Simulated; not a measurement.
# Ag2F6Cl2, PBE: a self-consistent calculation at fixed positions

Program: an electronic-structure code (development build), plane waves with its own PAW datasets. The cell is a known structure type with other elements put in, then strained and with its atoms displaced. It was generated, and needn't be a real material.

## Input

Lengths are in Å, energies in eV and positions fractional. Keys for the starting density, mixing and convergence are left out.

```yaml
crystal:
  lattice:
    - [-2.870274, 2.867334, 3.719521]
    - [2.99134, -2.86748, 3.810501]
    - [2.858151, 2.855357, -3.71963]
  atoms:
    - { symbol: Ag, position: [0.531054, 0.958387, 0.502586] }
    - { symbol: Ag, position: [0.990952, 0.474745, 0.474599] }
    - { symbol: F, position: [0.733744, 0.258471, 0.508324] }
    - { symbol: F, position: [0.245581, 0.764301, 0.508202] }
    - { symbol: Cl, position: [0.210865, 0.222956, 0.951173] }
    - { symbol: Cl, position: [0.700308, 0.735301, 0.963832] }
    - { symbol: F, position: [0.722301, 0.198378, 0.923181] }
    - { symbol: F, position: [0.21478, 0.248319, 0.517884] }
    - { symbol: F, position: [0.253396, 0.813249, 0.044701] }
    - { symbol: F, position: [0.768892, 0.733985, 0.49306] }
kpoints:
  mp_grid: { grid: [4, 4, 5], shift: [0.5, 0.0, 0.5] }
magnetization:
  spin_polarized: false
scf:
  occupations: { method: fermi_dirac }
  lower_state_search: "off"
hamiltonian:
  pseudopotentials: { kind: paw }
  xc: pbe
basis:
  ecutwfc: 420
```

## Result

- Free energy: -22174.9145 eV per cell, -2217.4914 eV per atom (its zero depends on the PAW datasets)
- Energy extrapolated to zero smearing: -22174.7063 eV per cell
- Valence electrons: 94
- k-points at the start of the run: 40
- Spin: not polarised

Electrons near each atom are the smooth valence density's integral over a sphere (radii in Å: Ag 1.40, F 0.96, Cl 1.28). The spheres may overlap, only waves up to 11 Å⁻¹ are summed, and the values aren't ionic charges.

| Atom | Electrons |
|---|---|
| Ag 1 | 19.37 |
| Ag 2 | 18.64 |
| F 3 | 6.76 |
| F 4 | 6.78 |
| Cl 5 | 5.95 |
| Cl 6 | 5.96 |
| F 7 | 6.79 |
| F 8 | 6.67 |
| F 9 | 6.64 |
| F 10 | 6.75 |

Long-wave Fourier components of the smooth valence density, as its integral over the cell times exp(-iG·r), in electrons:

| h k l | d, Å | Re | Im |
|---|---|---|---|
| 0 1 0 | 4.690 | 4.13 | 1.43 |
| 1 0 0 | 4.556 | 0.41 | 3.76 |
| 0 1 -1 | 4.556 | -0.28 | -4.17 |
| 1 0 -1 | 4.549 | -0.03 | -1.46 |
| 1 -1 0 | 4.098 | -30.3 | 6.31 |
| 0 0 1 | 4.081 | -33.1 | 2.57 |
| 1 1 -1 | 3.764 | 30.9 | 1.08 |
| 1 -1 -1 | 2.924 | 21.0 | -7.50 |
| 1 -1 1 | 2.861 | 18.3 | -3.12 |
| 0 2 -1 | 2.803 | -17.0 | -5.63 |
| 1 1 0 | 2.798 | -19.5 | -6.55 |
| 2 0 -1 | 2.742 | -18.8 | 5.67 |
| 1 1 -2 | 2.737 | -18.9 | -1.49 |
| 1 -2 0 | 2.486 | -5.12 | 3.49 |

This state isn't known to be the ground state.
